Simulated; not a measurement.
# Fe2Se2, RPBE: a self-consistent calculation at fixed positions

Program: an electronic-structure code (development build), plane waves with its own PAW datasets. The cell is strained, with displaced atoms. It was generated, and needn't be a real material.

## Input

Lengths are in Å, energies in eV and positions fractional. Keys for the starting density, mixing and convergence are left out.

```yaml
crystal:
  lattice:
    - [3.920858, 0.005263, -0.119597]
    - [0.005263, 3.941489, 0.061708]
    - [-0.175084, 0.090338, 5.561629]
  atoms:
    - { symbol: Fe, position: [0.004485, 0.005153, 0.992627] }
    - { symbol: Fe, position: [0.490444, 0.508229, 0.999752] }
    - { symbol: Se, position: [0.998666, 0.518952, 0.260118] }
    - { symbol: Se, position: [0.505123, 0.984412, 0.726348] }
kpoints:
  mp_grid: { grid: [5, 5, 3], shift: [0.5, 0.0, 0.0] }
magnetization:
  spin_polarized: false
scf:
  occupations: { method: fermi_dirac }
  lower_state_search: "off"
hamiltonian:
  pseudopotentials: { kind: paw }
  xc: rpbe
basis:
  ecutwfc: 420
```

## Result

- Free energy: -19920.9524 eV per cell, -4980.2381 eV per atom (its zero depends on the PAW datasets)
- Energy extrapolated to zero smearing: -19920.8819 eV per cell
- Valence electrons: 64
- k-points at the start of the run: 38
- Spin: not polarised

Electrons near each atom are the smooth valence density's integral over a sphere (radii in Å: Fe 1.40, Se 1.40). The spheres may overlap, only waves up to 11 Å⁻¹ are summed, and the values aren't ionic charges.

| Atom | Electrons |
|---|---|
| Fe 1 | 15.64 |
| Fe 2 | 15.65 |
| Se 3 | 15.07 |
| Se 4 | 15.05 |

Long-wave Fourier components of the smooth valence density, as the integral over the cell of the density times exp(-iG·r), in electrons:

| h k l | d, Å | Re | Im |
|---|---|---|---|
| 0 0 1 | 5.552 | 25.6 | 0.56 |
| 0 1 0 | 3.940 | 0.04 | 2.98 |
| 1 0 0 | 3.915 | 0.02 | -0.63 |
| 1 0 -1 | 3.297 | 1.22 | 21.1 |
| 0 1 1 | 3.263 | -0.70 | 23.1 |
| 0 1 -1 | 3.166 | -1.21 | -22.6 |
| 1 0 1 | 3.110 | 0.69 | -22.5 |
| 1 1 0 | 2.783 | 1.27 | -0.11 |
| 0 0 2 | 2.776 | 1.69 | -0.67 |
| 1 -1 0 | 2.771 | 1.30 | 1.29 |
| 1 -1 -1 | 2.548 | 25.0 | 0.51 |
| 1 1 -1 | 2.510 | 20.6 | -1.04 |
| 1 1 1 | 2.467 | 23.7 | 0.03 |
| 1 -1 1 | 2.416 | 19.3 | 1.61 |

This state isn't known to be the ground state. Spin polarisation was switched off, and a magnetic state may lie much lower.
